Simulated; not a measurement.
# F6CdRu, PBE with spin-orbit coupling: a self-consistent calculation at fixed positions

Program: an electronic-structure code (development build), plane waves with its own PAW datasets. The cell is a known structure type with other elements put in, then strained and with its atoms displaced. It was generated, and needn't be a real material.

## Input

Lengths are in Å, energies in eV and positions fractional. Keys for the starting density, mixing and convergence are left out.

```yaml
crystal:
  lattice:
    - [5.079201, -0.001951, 0.000794]
    - [-2.54129, 4.41022, 0.001558]
    - [-2.539407, 1.472873, 4.857188]
  atoms:
    - { symbol: F, position: [0.242226, 0.053787, 0.791778] }
    - { symbol: F, position: [0.957474, 0.410564, 0.804007] }
    - { symbol: F, position: [0.578424, 0.724053, 0.778711] }
    - { symbol: F, position: [0.766646, 0.900848, 0.209919] }
    - { symbol: F, position: [0.124916, 0.678563, 0.183782] }
    - { symbol: F, position: [0.408219, 0.233781, 0.206198] }
    - { symbol: Cd, position: [0.483755, 0.527426, 0.500441] }
    - { symbol: Ru, position: [0.989982, 0.014527, 0.984771], spin: 2, spin_axis: [-0.87837, -0.06269, -0.47385] }
kpoints:
  mp_grid: { grid: [4, 4, 4], shift: [0.0, 0.5, 0.0] }
magnetization:
  noncollinear: true
  spin_orbit: true
scf:
  occupations: { method: fermi_dirac }
hamiltonian:
  pseudopotentials: { kind: paw_fr }
  xc: pbe
basis:
  ecutwfc: 420
```

## Result

- Free energy: -18984.8003 eV per cell, -2373.1000 eV per atom (its zero depends on the PAW datasets)
- Energy extrapolated to zero smearing: -18984.7393 eV per cell
- Valence electrons: 78
- k-points at the start of the run: 64
- Spin: spinor wavefunctions
- Total spin moment of the cell: about (-1.2, -1.4, -0.8) μB

Electrons near each atom are the smooth valence density's integral over a sphere (radii in Å: F 0.96, Cd 1.40, Ru 1.40). The spheres may overlap, only waves up to 11 Å⁻¹ are summed, and the values aren't ionic charges. The spin moments are the program's own, under a smooth weight round each atom that overlaps its neighbours', so an atom can show some of a neighbour's spin and they needn't add up to the total.

| Atom | Electrons | Spin moment (x, y, z), μB |
|---|---|---|
| F 1 | 6.72 | -0.09, -0.11, -0.06 |
| F 2 | 6.72 | -0.14, -0.17, -0.09 |
| F 3 | 6.72 | -0.05, -0.06, -0.03 |
| F 4 | 6.79 | -0.14, -0.17, -0.10 |
| F 5 | 6.79 | -0.12, -0.14, -0.08 |
| F 6 | 6.67 | -0.06, -0.07, -0.04 |
| Cd 7 | 18.69 | -0.01, -0.01, 0.00 |
| Ru 8 | 16.11 | -0.77, -0.94, -0.51 |

Long-wave Fourier components of the smooth valence density, as its integral over the cell times exp(-iG·r), in electrons:

| h k l | d, Å | Re | Im |
|---|---|---|---|
| 0 0 1 | 4.857 | 6.78 | 1.58 |
| 0 1 0 | 4.219 | -1.32 | 5.44 |
| 1 -1 -1 | 4.215 | -1.04 | -3.88 |
| 1 0 0 | 4.213 | -3.44 | -4.14 |
| 0 1 1 | 3.774 | 27.5 | -4.89 |
| 1 -1 0 | 3.768 | 26.8 | 3.86 |
| 1 0 -1 | 3.765 | 27.4 | -1.30 |
| 0 1 -1 | 2.807 | 19.8 | -0.23 |
| 1 -1 -2 | 2.807 | 20.4 | 4.38 |
| 1 0 1 | 2.807 | 23.0 | 2.02 |
| 1 -2 -1 | 2.545 | 6.08 | 6.33 |
| 1 1 0 | 2.543 | 9.75 | -1.35 |
| 2 -1 -1 | 2.540 | 0.04 | 8.96 |
| 0 1 2 | 2.432 | -3.49 | -0.71 |

This state isn't known to be the ground state.
